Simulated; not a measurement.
# Ga2Mn2Eu, a composed functional: a self-consistent calculation at fixed positions

Program: an electronic-structure code (development build), plane waves with its own PAW datasets. The cell is a known structure type with other elements put in, at an estimated volume. It was generated, and needn't be a real material.

## Input

Lengths are in Å, energies in eV and positions fractional. Keys for the starting density, mixing and convergence are left out.

```yaml
crystal:
  lattice:
    - [4.285212, 0.0, 0.0]
    - [-2.142606, 3.711106, 0.0]
    - [0.0, 0.0, 7.182652]
  atoms:
    - { symbol: Ga, position: [0.3333, 0.6667, 0.26] }
    - { symbol: Ga, position: [0.6667, 0.3333, 0.74] }
    - { symbol: Mn, position: [0.3333, 0.6667, 0.62] }
    - { symbol: Mn, position: [0.6667, 0.3333, 0.38] }
    - { symbol: Eu, position: [0.0, 0.0, 0.0] }
kpoints:
  mp_grid: { grid: [5, 5, 3], shift: [0.0, 0.0, 0.5] }
magnetization:
  spin_polarized: false
scf:
  occupations: { method: fermi_dirac }
hamiltonian:
  pseudopotentials: { kind: paw }
  xc: { exchange: r2scan, correlation: pbe }
basis:
  ecutwfc: 500
```

## Result

- Free energy: -24153.6720 eV per cell, -4830.7344 eV per atom (its zero depends on the PAW datasets)
- Energy extrapolated to zero smearing: -24153.4887 eV per cell
- Valence electrons: 73
- k-points at the start of the run: 24
- Spin: not polarised

Electrons near each atom are the smooth valence density's integral over a sphere (radii in Å: Ga 1.40, Mn 1.40, Eu 1.40). The spheres may overlap, only waves up to 11 Å⁻¹ are summed, and the values aren't ionic charges.

| Atom | Electrons |
|---|---|
| Ga 1 | 12.14 |
| Ga 2 | 12.14 |
| Mn 3 | 14.12 |
| Mn 4 | 14.12 |
| Eu 5 | 14.60 |

Long-wave Fourier components of the smooth valence density, as its integral over the cell times exp(-iG·r), in electrons:

| h k l | d, Å | Re | Im |
|---|---|---|---|
| 0 0 1 | 7.183 | -6.88 | 0.00 |
| 0 1 0 | 3.711 | -10.5 | 0.00 |
| 1 0 0 | 3.711 | -10.5 | 0.00 |
| 1 -1 0 | 3.711 | -10.5 | 0.00 |
| 0 0 2 | 3.591 | -7.38 | 0.00 |
| 0 1 1 | 3.297 | 22.3 | 0.00 |
| 0 1 -1 | 3.297 | 15.3 | 0.00 |
| 1 0 1 | 3.297 | 15.3 | 0.00 |
| 1 0 -1 | 3.297 | 22.3 | 0.00 |
| 1 -1 1 | 3.297 | 22.4 | 0.00 |
| 1 -1 -1 | 3.297 | 15.3 | 0.00 |
| 0 1 2 | 2.581 | 30.2 | 0.00 |
| 0 1 -2 | 2.581 | 1.68 | 0.00 |
| 1 0 2 | 2.581 | 1.68 | 0.00 |

This state isn't known to be the ground state.
